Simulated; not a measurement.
# Pt4C8P, PBE: a self-consistent calculation at fixed positions

Program: an electronic-structure code (development build), plane waves with its own PAW datasets. The cell is a crystal's, with a point defect. It was generated, and needn't be a real material.

## Input

Lengths are in Å, energies in eV and positions fractional. Keys for the starting density, mixing and convergence are left out.

```yaml
crystal:
  lattice:
    - [5.000429, 0.103956, 0.042622]
    - [0.103956, 4.980259, 0.013721]
    - [0.042622, 0.013721, 5.072465]
  atoms:
    - { symbol: Pt, position: [0.989305, 0.001603, 0.033381] }
    - { symbol: Pt, position: [0.494303, 0.991228, 0.470958] }
    - { symbol: Pt, position: [0.471529, 0.498194, 0.986636] }
    - { symbol: Pt, position: [0.002351, 0.494603, 0.465831] }
    - { symbol: C, position: [0.38836, 0.344871, 0.382251] }
    - { symbol: C, position: [0.130671, 0.634131, 0.902065] }
    - { symbol: C, position: [0.87831, 0.11579, 0.609994] }
    - { symbol: C, position: [0.624941, 0.833738, 0.096117] }
    - { symbol: C, position: [0.608768, 0.659418, 0.625026] }
    - { symbol: C, position: [0.904944, 0.378942, 0.100633] }
    - { symbol: C, position: [0.100069, 0.873673, 0.348745] }
    - { symbol: C, position: [0.424275, 0.104454, 0.909494] }
    - { symbol: P, position: [0.039265, 0.864292, 0.641802] }
kpoints:
  mp_grid: { grid: [4, 4, 4], shift: [0.5, 0.0, 0.0] }
magnetization:
  spin_polarized: false
scf:
  occupations: { method: fermi_dirac }
  lower_state_search: "off"
hamiltonian:
  pseudopotentials: { kind: paw }
  xc: pbe
basis:
  ecutwfc: 420
```

## Result

- Free energy: -52827.7686 eV per cell, -4063.6745 eV per atom (its zero depends on the PAW datasets)
- Energy extrapolated to zero smearing: -52827.6865 eV per cell
- Valence electrons: 109
- k-points at the start of the run: 32
- Spin: not polarised

Electrons near each atom are the smooth valence density's integral over a sphere (radii in Å: Pt 1.40, C 1.06, P 1.39). The spheres may overlap, only waves up to 11 Å⁻¹ are summed, and the values aren't ionic charges.

| Atom | Electrons |
|---|---|
| Pt 1 | 18.22 |
| Pt 2 | 17.86 |
| Pt 3 | 17.82 |
| Pt 4 | 17.81 |
| C 5 | 3.84 |
| C 6 | 4.19 |
| C 7 | 4.33 |
| C 8 | 3.86 |
| C 9 | 3.80 |
| C 10 | 3.82 |
| C 11 | 4.67 |
| C 12 | 3.60 |
| P 13 | 8.47 |

Long-wave Fourier components of the smooth valence density, as its integral over the cell times exp(-iG·r), in electrons:

| h k l | d, Å | Re | Im |
|---|---|---|---|
| 0 0 1 | 5.072 | -0.38 | -5.63 |
| 1 0 0 | 4.997 | 3.15 | -2.64 |
| 0 1 0 | 4.977 | 2.95 | 3.74 |
| 1 1 0 | 3.602 | 1.10 | 3.47 |
| 1 0 1 | 3.590 | -1.96 | -4.01 |
| 0 1 1 | 3.561 | -3.76 | -2.43 |
| 0 1 -1 | 3.544 | -0.25 | 1.16 |
| 1 0 -1 | 3.530 | -1.14 | 2.53 |
| 1 -1 0 | 3.455 | 0.82 | 2.41 |
| 1 1 1 | 2.959 | 33.1 | 6.68 |
| 1 1 -1 | 2.915 | 34.3 | -1.29 |
| 1 -1 1 | 2.866 | 32.3 | 4.98 |
| 1 -1 -1 | 2.845 | 32.8 | 0.13 |
| 0 0 2 | 2.536 | 36.1 | 3.50 |

This state isn't known to be the ground state.
